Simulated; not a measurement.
# As4Hf4Li4, r2SCAN with spin-orbit coupling: a self-consistent calculation at fixed positions

Program: an electronic-structure code (development build), plane waves with its own PAW datasets. The cell is a known structure type with other elements put in, at an estimated volume. It was generated, and needn't be a real material.

## Input

Lengths are in Å, energies in eV and positions fractional. Keys for the starting density, mixing and convergence are left out.

```yaml
crystal:
  lattice:
    - [7.131096, 0.0, 0.0]
    - [0.0, 4.211803, 0.0]
    - [0.0, 0.0, 7.499039]
  atoms:
    - { symbol: As, position: [0.27496, 0.25, 0.40622] }
    - { symbol: As, position: [0.22504, 0.75, 0.90622] }
    - { symbol: As, position: [0.77496, 0.25, 0.09378] }
    - { symbol: As, position: [0.72504, 0.75, 0.59378] }
    - { symbol: Hf, position: [0.00642, 0.25, 0.70636] }
    - { symbol: Hf, position: [0.49358, 0.75, 0.20636] }
    - { symbol: Hf, position: [0.50642, 0.25, 0.79364] }
    - { symbol: Hf, position: [0.99358, 0.75, 0.29364] }
    - { symbol: Li, position: [0.157, 0.25, 0.074] }
    - { symbol: Li, position: [0.343, 0.75, 0.574] }
    - { symbol: Li, position: [0.657, 0.25, 0.426] }
    - { symbol: Li, position: [0.843, 0.75, 0.926] }
kpoints:
  mp_grid: { grid: [3, 4, 3], shift: [0.0, 0.0, 0.5] }
magnetization:
  noncollinear: true
  spin_orbit: true
scf:
  occupations: { method: gaussian, width: 0.1327 }
hamiltonian:
  pseudopotentials: { kind: paw_fr }
  xc: r2scan
basis:
  ecutwfc: 500
```

## Result

- Free energy: -83103.0645 eV per cell, -6925.2554 eV per atom (its zero depends on the PAW datasets)
- Energy extrapolated to zero smearing: -83103.0418 eV per cell
- Valence electrons: 176
- k-points at the start of the run: 12
- Spin: spinor wavefunctions, with every site's spin moment under 0.01 μB

Electrons near each atom are the smooth valence density's integral over a sphere (radii in Å: As 1.40, Hf 1.40, Li 1.40). The spheres may overlap, only waves up to 11 Å⁻¹ are summed, and the values aren't ionic charges.

| Atom | Electrons |
|---|---|
| As 1 | 14.15 |
| As 2 | 14.15 |
| As 3 | 14.15 |
| As 4 | 14.15 |
| Hf 5 | 23.71 |
| Hf 6 | 23.71 |
| Hf 7 | 23.71 |
| Hf 8 | 23.71 |
| Li 9 | 3.07 |
| Li 10 | 3.07 |
| Li 11 | 3.07 |
| Li 12 | 3.07 |

Long-wave Fourier components of the smooth valence density, as its integral over the cell times exp(-iG·r), in electrons:

| h k l | d, Å | Re | Im |
|---|---|---|---|
| 1 0 1 | 5.168 | -12.6 | 0.00 |
| 1 0 -1 | 5.168 | -12.6 | 0.00 |
| 0 0 2 | 3.749 | -44.3 | 0.00 |
| 0 1 1 | 3.672 | 45.9 | 0.00 |
| 0 1 -1 | 3.672 | -45.9 | 0.00 |
| 2 0 0 | 3.566 | 30.5 | 0.00 |
| 1 0 2 | 3.319 | 32.3 | 0.00 |
| 1 0 -2 | 3.319 | -32.3 | 0.00 |
| 1 1 1 | 3.265 | 29.8 | 0.00 |
| 1 1 -1 | 3.265 | 29.8 | 0.00 |
| 1 -1 1 | 3.265 | -29.8 | 0.00 |
| 1 -1 -1 | 3.265 | -29.8 | 0.00 |
| 2 0 1 | 3.220 | 9.73 | 0.00 |
| 2 0 -1 | 3.220 | -9.73 | 0.00 |

This state isn't known to be the ground state.
